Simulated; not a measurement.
# Ba7Cl2, PBE: a self-consistent calculation at fixed positions

Program: an electronic-structure code (development build), plane waves with its own PAW datasets. The system is an isolated atom, molecule or cluster in a periodic box.

## Input

Lengths are in Å, energies in eV and positions fractional. Keys for the starting density, mixing and convergence are left out.

```yaml
crystal:
  lattice:
    - [15.631845, 0.0, 0.0]
    - [0.0, 15.631845, 0.0]
    - [0.0, 0.0, 15.631845]
  atoms:
    - { symbol: Ba, position: [0.278625729, 0.5, 0.5] }
    - { symbol: Ba, position: [0.721374271, 0.5, 0.5] }
    - { symbol: Ba, position: [0.5, 0.5, 0.5] }
    - { symbol: Ba, position: [0.389312864, 0.5, 0.305554352] }
    - { symbol: Cl, position: [0.610687136, 0.5, 0.305554352] }
    - { symbol: Ba, position: [0.5, 0.315171718, 0.622111867] }
    - { symbol: Ba, position: [0.389312864, 0.5, 0.694445648] }
    - { symbol: Cl, position: [0.610687136, 0.5, 0.694445648] }
    - { symbol: Ba, position: [0.5, 0.684828282, 0.622111867] }
kpoints:
  mp_grid: { grid: [1, 1, 1], shift: [0.0, 0.0, 0.0] }
magnetization:
  spin_polarized: false
scf:
  occupations: { method: gaussian, width: 0.0491 }
  lower_state_search: "off"
hamiltonian:
  pseudopotentials: { kind: paw }
  xc: pbe
basis:
  ecutwfc: 420
```

## Result

- Free energy: -43802.3878 eV per cell, -4866.9320 eV per atom (its zero depends on the PAW datasets)
- Energy extrapolated to zero smearing: -43802.3618 eV per cell
- Valence electrons: 84
- k-points at the start of the run: 1
- Spin: not polarised

Electrons near each atom are the smooth valence density's integral over a sphere (radii in Å: Ba 1.40, Cl 1.28). The spheres may overlap, only waves up to 11 Å⁻¹ are summed, and the values aren't ionic charges.

| Atom | Electrons |
|---|---|
| Ba 1 | 7.41 |
| Ba 2 | 7.32 |
| Ba 3 | 7.54 |
| Ba 4 | 7.35 |
| Cl 5 | 6.14 |
| Ba 6 | 7.36 |
| Ba 7 | 7.43 |
| Cl 8 | 6.15 |
| Ba 9 | 7.36 |

Long-wave Fourier components of the smooth valence density, as its integral over the cell times exp(-iG·r), in electrons:

| h k l | d, Å | Re | Im |
|---|---|---|---|
| 0 0 1 | 15.632 | -53.4 | 13.0 |
| 0 1 0 | 15.632 | -68.9 | 0.00 |
| 1 0 0 | 15.632 | -57.1 | -3.35 |
| 0 1 1 | 11.053 | 43.2 | -5.01 |
| 0 1 -1 | 11.053 | 43.2 | 5.01 |
| 1 0 1 | 11.053 | 34.0 | -11.1 |
| 1 0 -1 | 11.053 | 33.6 | 13.7 |
| 1 1 0 | 11.053 | 44.0 | 2.98 |
| 1 -1 0 | 11.053 | 44.0 | 2.98 |
| 1 1 1 | 9.025 | -25.2 | 3.61 |
| 1 1 -1 | 9.025 | -24.9 | -6.06 |
| 1 -1 1 | 9.025 | -25.2 | 3.61 |
| 1 -1 -1 | 9.025 | -24.9 | -6.06 |
| 0 0 2 | 7.816 | 3.06 | -16.2 |

This state isn't known to be the ground state.
